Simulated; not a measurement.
# Ge2O4, r2SCAN: a self-consistent calculation at fixed positions

Program: an electronic-structure code (development build), plane waves with its own PAW datasets. The cell is disordered. It was generated, and needn't be a real material.

## Input

Lengths are in Å, energies in eV and positions fractional. Keys for the starting density, mixing and convergence are left out.

```yaml
crystal:
  lattice:
    - [3.712899, -0.157242, 0.592391]
    - [0.303124, 3.839833, 0.359605]
    - [-0.751158, 0.202895, 3.978339]
  atoms:
    - { symbol: Ge, position: [0.692138, 0.118749, 0.636449] }
    - { symbol: Ge, position: [0.150554, 0.585721, 0.72956] }
    - { symbol: O, position: [0.606506, 0.650988, 0.396019] }
    - { symbol: O, position: [0.919781, 0.872433, 0.124856] }
    - { symbol: O, position: [0.384093, 0.969957, 0.080081] }
    - { symbol: O, position: [0.267346, 0.370952, 0.258265] }
kpoints:
  mp_grid: { grid: [5, 5, 5], shift: [0.5, 0.0, 0.5] }
magnetization:
  spin_polarized: false
scf:
  occupations: { method: fermi_dirac }
  lower_state_search: "off"
hamiltonian:
  pseudopotentials: { kind: paw }
  xc: r2scan
basis:
  ecutwfc: 500
```

## Result

- Free energy: -10863.2057 eV per cell, -1810.5343 eV per atom (its zero depends on the PAW datasets)
- Energy extrapolated to zero smearing: -10863.1636 eV per cell
- Valence electrons: 52
- k-points at the start of the run: 63
- Spin: not polarised

Electrons near each atom are the smooth valence density's integral over a sphere (radii in Å: Ge 1.40, O 0.95). The spheres may overlap, only waves up to 11 Å⁻¹ are summed, and the values aren't ionic charges.

| Atom | Electrons |
|---|---|
| Ge 1 | 13.00 |
| Ge 2 | 12.95 |
| O 3 | 5.57 |
| O 4 | 5.51 |
| O 5 | 5.48 |
| O 6 | 5.52 |

Long-wave Fourier components of the smooth valence density, as the integral over the cell of the density times exp(-iG·r), in electrons:

| h k l | d, Å | Re | Im |
|---|---|---|---|
| 0 0 1 | 4.018 | -4.92 | 5.22 |
| 0 1 0 | 3.832 | 0.60 | 3.01 |
| 1 0 0 | 3.756 | -1.13 | -1.37 |
| 0 1 1 | 2.970 | 6.05 | 1.47 |
| 1 0 -1 | 2.796 | 5.48 | -11.7 |
| 1 1 0 | 2.759 | -1.62 | 17.3 |
| 1 0 1 | 2.694 | 2.23 | -3.19 |
| 1 -1 0 | 2.612 | -8.67 | 7.72 |
| 0 1 -1 | 2.611 | 2.58 | 5.83 |
| 1 1 1 | 2.347 | -15.1 | 1.11 |
| 1 -1 -1 | 2.313 | 7.42 | 12.7 |
| 1 1 -1 | 2.208 | 9.00 | -7.31 |
| 1 -1 1 | 2.085 | -2.07 | -22.5 |
| 0 0 2 | 2.009 | -8.75 | -11.5 |

This state isn't known to be the ground state.
